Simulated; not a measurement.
# Au4P4Pb2, PBE: a self-consistent calculation at fixed positions

Program: an electronic-structure code (development build), plane waves with its own PAW datasets. The cell is a crystal's, with a point defect. It was generated, and needn't be a real material.

## Input

Lengths are in Å, energies in eV and positions fractional. Keys for the starting density, mixing and convergence are left out.

```yaml
crystal:
  lattice:
    - [3.274506, 0.013469, 0.019502]
    - [1.61359, -5.755841, 0.009329]
    - [-0.067599, -0.000832, -11.359249]
  atoms:
    - { symbol: Au, position: [0.258671, 0.545658, 0.745615] }
    - { symbol: P, position: [0.772585, 0.451113, 0.253462] }
    - { symbol: Au, position: [0.977473, 0.989609, 0.998767] }
    - { symbol: Au, position: [0.974425, 0.99963, 0.500054] }
    - { symbol: Pb, position: [0.478677, 0.043634, 0.750553] }
    - { symbol: Pb, position: [0.51304, 0.95624, 0.246092] }
    - { symbol: P, position: [0.195551, 0.597099, 0.962844] }
    - { symbol: P, position: [0.807759, 0.398914, 0.457833] }
    - { symbol: Au, position: [0.826731, 0.392349, 0.04353] }
    - { symbol: P, position: [0.193138, 0.604077, 0.542488] }
kpoints:
  mp_grid: { grid: [6, 3, 2], shift: [0.5, 0.0, 0.5] }
magnetization:
  spin_polarized: false
scf:
  occupations: { method: fermi_dirac }
  lower_state_search: "off"
hamiltonian:
  pseudopotentials: { kind: paw }
  xc: pbe
basis:
  ecutwfc: 420
```

## Result

- Free energy: -79431.3255 eV per cell, -7943.1325 eV per atom (its zero depends on the PAW datasets)
- Energy extrapolated to zero smearing: -79431.2622 eV per cell
- Valence electrons: 124
- k-points at the start of the run: 18
- Spin: not polarised

Electrons near each atom are the smooth valence density's integral over a sphere (radii in Å: Au 1.40, P 1.39, Pb 1.40). The spheres may overlap, only waves up to 11 Å⁻¹ are summed, and the values aren't ionic charges.

| Atom | Electrons |
|---|---|
| Au 1 | 17.91 |
| P 2 | 4.38 |
| Au 3 | 18.06 |
| Au 4 | 17.95 |
| Pb 5 | 11.93 |
| Pb 6 | 11.91 |
| P 7 | 5.24 |
| P 8 | 4.85 |
| Au 9 | 18.40 |
| P 10 | 4.98 |

Long-wave Fourier components of the smooth valence density, as its integral over the cell times exp(-iG·r), in electrons:

| h k l | d, Å | Re | Im |
|---|---|---|---|
| 0 0 1 | 11.359 | 13.0 | 9.94 |
| 0 1 0 | 5.762 | 13.7 | -3.43 |
| 0 0 2 | 5.679 | 13.6 | -7.81 |
| 0 1 1 | 5.139 | -12.4 | -15.8 |
| 0 1 -1 | 5.139 | -4.71 | 2.41 |
| 0 1 2 | 4.045 | 8.12 | -3.19 |
| 0 1 -2 | 4.045 | 14.7 | -13.6 |
| 0 0 3 | 3.786 | 8.39 | -19.2 |
| 0 1 3 | 3.164 | -15.4 | 12.6 |
| 0 1 -3 | 3.164 | 0.77 | -19.5 |
| 1 0 0 | 3.156 | 15.8 | 1.90 |
| 1 1 0 | 3.143 | 16.8 | 3.61 |
| 1 0 -1 | 3.050 | -14.8 | 10.6 |
| 1 1 -1 | 3.038 | 21.0 | -12.4 |

This state isn't known to be the ground state.
